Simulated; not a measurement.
# F6AuO2, r2SCAN: a self-consistent calculation at fixed positions

Program: an electronic-structure code (development build), plane waves with its own PAW datasets. The cell is a slab in vacuum. It was generated, and needn't be a real material.

## Input

Lengths are in Å, energies in eV and positions fractional. Keys for the starting density, mixing and convergence are left out.

```yaml
crystal:
  lattice:
    - [5.043451, 0.0, 0.0]
    - [-1.082045, 4.949625, 0.0]
    - [0.0, 0.0, 21.34818324]
  atoms:
    - { symbol: F, position: [0.262373, 0.752309, 0.60183966] }
    - { symbol: F, position: [0.670739, 0.93729, 0.51117696] }
    - { symbol: Au, position: [0.973906, 0.842737, 0.55758924] }
    - { symbol: F, position: [0.2027, 0.186867, 0.53375442] }
    - { symbol: F, position: [0.716938, 0.497963, 0.57943863] }
    - { symbol: O, position: [0.453006, 0.520234, 0.42819497] }
    - { symbol: O, position: [0.520976, 0.377813, 0.45685886] }
    - { symbol: F, position: [0.067355, 0.679436, 0.48012767] }
    - { symbol: F, position: [0.912137, 0.221304, 0.39816035] }
kpoints:
  mp_grid: { grid: [4, 4, 1], shift: [0.5, 0.5, 0.0] }
magnetization:
  spin_polarized: false
scf:
  occupations: { method: methfessel_paxton, width: 0.1311 }
  lower_state_search: "off"
hamiltonian:
  pseudopotentials: { kind: paw }
  xc: r2scan
efield:
  axis: 3
  dipole_correction: true
basis:
  ecutwfc: 500
```

## Result

- Free energy: -19138.7750 eV per cell, -2126.5306 eV per atom (its zero depends on the PAW datasets)
- Energy extrapolated to zero smearing: -19138.7719 eV per cell
- Valence electrons: 73
- k-points at the start of the run: 8
- Spin: not polarised

Electrons near each atom are the smooth valence density's integral over a sphere (radii in Å: F 0.96, Au 1.40, O 0.95). The spheres may overlap, only waves up to 11 Å⁻¹ are summed, and the values aren't ionic charges.

| Atom | Electrons |
|---|---|
| F 1 | 6.69 |
| F 2 | 6.65 |
| Au 3 | 18.20 |
| F 4 | 6.64 |
| F 5 | 6.61 |
| O 6 | 6.31 |
| O 7 | 6.29 |
| F 8 | 6.59 |
| F 9 | 6.44 |

Long-wave Fourier components of the smooth valence density, as the integral over the cell of the density times exp(-iG·r), in electrons:

| h k l | d, Å | Re | Im |
|---|---|---|---|
| 0 0 1 | 21.348 | -66.6 | 6.87 |
| 0 0 2 | 10.674 | 49.4 | -12.3 |
| 0 0 3 | 7.116 | -27.0 | 15.3 |
| 0 0 4 | 5.337 | 5.87 | -15.5 |
| 0 1 0 | 4.950 | 0.22 | 12.1 |
| 1 0 0 | 4.927 | 13.5 | 1.84 |
| 0 1 1 | 4.822 | -11.7 | -7.76 |
| 0 1 -1 | 4.822 | 10.1 | -14.8 |
| 1 0 1 | 4.801 | -10.0 | 2.01 |
| 1 0 -1 | 4.801 | -14.3 | -5.55 |
| 0 1 2 | 4.490 | 20.2 | 2.18 |
| 0 1 -2 | 4.490 | -15.4 | 16.1 |
| 1 0 2 | 4.473 | 5.85 | -6.22 |
| 1 0 -2 | 4.473 | 11.4 | 9.22 |

This state isn't known to be the ground state.
